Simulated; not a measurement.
# P3RbCa, PBE: a self-consistent calculation at fixed positions

Program: an electronic-structure code (development build), plane waves with its own PAW datasets. The cell is a known structure type with other elements put in, at an estimated volume. It was generated, and needn't be a real material.

## Input

Lengths are in Å, energies in eV and positions fractional. Keys for the starting density, mixing and convergence are left out.

```yaml
crystal:
  lattice:
    - [4.694905, 0.0, 0.0]
    - [0.0, 4.694905, 0.0]
    - [0.0, 0.0, 4.694905]
  atoms:
    - { symbol: P, position: [0.0, 0.5, 0.5] }
    - { symbol: P, position: [0.5, 0.0, 0.5] }
    - { symbol: P, position: [0.5, 0.5, 0.0] }
    - { symbol: Rb, position: [0.0, 0.0, 0.0] }
    - { symbol: Ca, position: [0.5, 0.5, 0.5] }
kpoints:
  mp_grid: { grid: [4, 4, 4], shift: [0.5, 0.5, 0.5] }
magnetization:
  spin_polarized: false
scf:
  occupations: { method: fermi_dirac }
  lower_state_search: "off"
hamiltonian:
  pseudopotentials: { kind: paw }
  xc: pbe
basis:
  ecutwfc: 420
```

## Result

- Free energy: -7346.3228 eV per cell, -1469.2646 eV per atom (its zero depends on the PAW datasets)
- Energy extrapolated to zero smearing: -7346.2515 eV per cell
- Valence electrons: 34
- k-points at the start of the run: 4
- Spin: not polarised

Electrons near each atom are the smooth valence density's integral over a sphere (radii in Å: P 1.39, Rb 1.40, Ca 1.40). The spheres may overlap, only waves up to 11 Å⁻¹ are summed, and the values aren't ionic charges.

| Atom | Electrons |
|---|---|
| P 1 | 4.32 |
| P 2 | 4.32 |
| P 3 | 4.32 |
| Rb 4 | 7.55 |
| Ca 5 | 9.72 |

Long-wave Fourier components of the smooth valence density, as its integral over the cell times exp(-iG·r), in electrons:

| h k l | d, Å | Re | Im |
|---|---|---|---|
| 0 0 1 | 4.695 | -4.69 | 0.00 |
| 0 1 0 | 4.695 | -4.69 | 0.00 |
| 1 0 0 | 4.695 | -4.69 | 0.00 |
| 0 1 1 | 3.320 | 8.84 | 0.00 |
| 0 1 -1 | 3.320 | 8.84 | 0.00 |
| 1 0 1 | 3.320 | 8.84 | 0.00 |
| 1 0 -1 | 3.320 | 8.84 | 0.00 |
| 1 1 0 | 3.320 | 8.84 | 0.00 |
| 1 -1 0 | 3.320 | 8.84 | 0.00 |
| 1 1 1 | 2.711 | 2.36 | 0.00 |
| 1 1 -1 | 2.711 | 2.36 | 0.00 |
| 1 -1 1 | 2.711 | 2.36 | 0.00 |
| 1 -1 -1 | 2.711 | 2.36 | 0.00 |
| 0 0 2 | 2.348 | 9.63 | 0.00 |

This state isn't known to be the ground state.
